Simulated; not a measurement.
# Eu2In4As4, a composed functional: a self-consistent calculation at fixed positions

Program: an electronic-structure code (development build), plane waves with its own PAW datasets. The cell is a known structure type with other elements put in, at an estimated volume. It was generated, and needn't be a real material.

## Input

Lengths are in Å, energies in eV and positions fractional. Keys for the starting density, mixing and convergence are left out.

```yaml
crystal:
  lattice:
    - [4.13757, 0.0, 0.0]
    - [-2.068785, 3.583246, 0.0]
    - [0.0, 0.0, 17.830598]
  atoms:
    - { symbol: Eu, position: [0.0, 0.0, 0.0] }
    - { symbol: Eu, position: [0.0, 0.0, 0.5] }
    - { symbol: In, position: [0.6667, 0.3333, 0.17155] }
    - { symbol: In, position: [0.3334, 0.6667, 0.67155] }
    - { symbol: In, position: [0.6667, 0.3333, 0.32845] }
    - { symbol: In, position: [0.3333, 0.6666, 0.82845] }
    - { symbol: As, position: [0.3333, 0.6667, 0.10706] }
    - { symbol: As, position: [0.6666, 0.3333, 0.60706] }
    - { symbol: As, position: [0.3333, 0.6667, 0.39294] }
    - { symbol: As, position: [0.6667, 0.3334, 0.89294] }
kpoints:
  mp_grid: { grid: [5, 5, 1], shift: [0.0, 0.0, 0.0] }
magnetization:
  spin_polarized: false
scf:
  occupations: { method: gaussian, width: 0.0722 }
  lower_state_search: "off"
hamiltonian:
  pseudopotentials: { kind: paw }
  xc: { exchange: { slater: 0.79, b88: 0.21 }, correlation: pbe }
basis:
  ecutwfc: 420
```

## Result

- Free energy: -57948.5133 eV per cell, -5794.8513 eV per atom (its zero depends on the PAW datasets)
- Energy extrapolated to zero smearing: -57948.3287 eV per cell
- Valence electrons: 146
- k-points at the start of the run: 9
- Spin: not polarised

Electrons near each atom are the smooth valence density's integral over a sphere (radii in Å: Eu 1.40, In 1.40, As 1.40). The spheres may overlap, only waves up to 11 Å⁻¹ are summed, and the values aren't ionic charges.

| Atom | Electrons |
|---|---|
| Eu 1 | 14.76 |
| Eu 2 | 14.76 |
| In 3 | 11.52 |
| In 4 | 11.52 |
| In 5 | 11.52 |
| In 6 | 11.52 |
| As 7 | 14.15 |
| As 8 | 14.15 |
| As 9 | 14.15 |
| As 10 | 14.15 |

Long-wave Fourier components of the smooth valence density, as its integral over the cell times exp(-iG·r), in electrons:

| h k l | d, Å | Re | Im |
|---|---|---|---|
| 0 0 2 | 8.915 | 17.4 | 0.00 |
| 0 0 4 | 4.458 | -34.2 | 0.00 |
| 0 1 0 | 3.583 | -17.6 | 0.00 |
| 1 0 0 | 3.583 | -17.6 | 0.00 |
| 1 -1 0 | 3.583 | -17.6 | 0.00 |
| 0 1 1 | 3.513 | -2.13 | -0.01 |
| 0 1 -1 | 3.513 | 2.12 | 0.01 |
| 1 0 1 | 3.513 | 2.13 | -0.01 |
| 1 0 -1 | 3.513 | -2.12 | 0.01 |
| 1 -1 1 | 3.513 | -2.12 | 0.02 |
| 1 -1 -1 | 3.513 | 2.12 | -0.02 |
| 0 1 2 | 3.325 | 25.2 | -0.01 |
| 0 1 -2 | 3.325 | 25.2 | 0.01 |
| 1 0 2 | 3.325 | 25.2 | 0.01 |

This state isn't known to be the ground state.
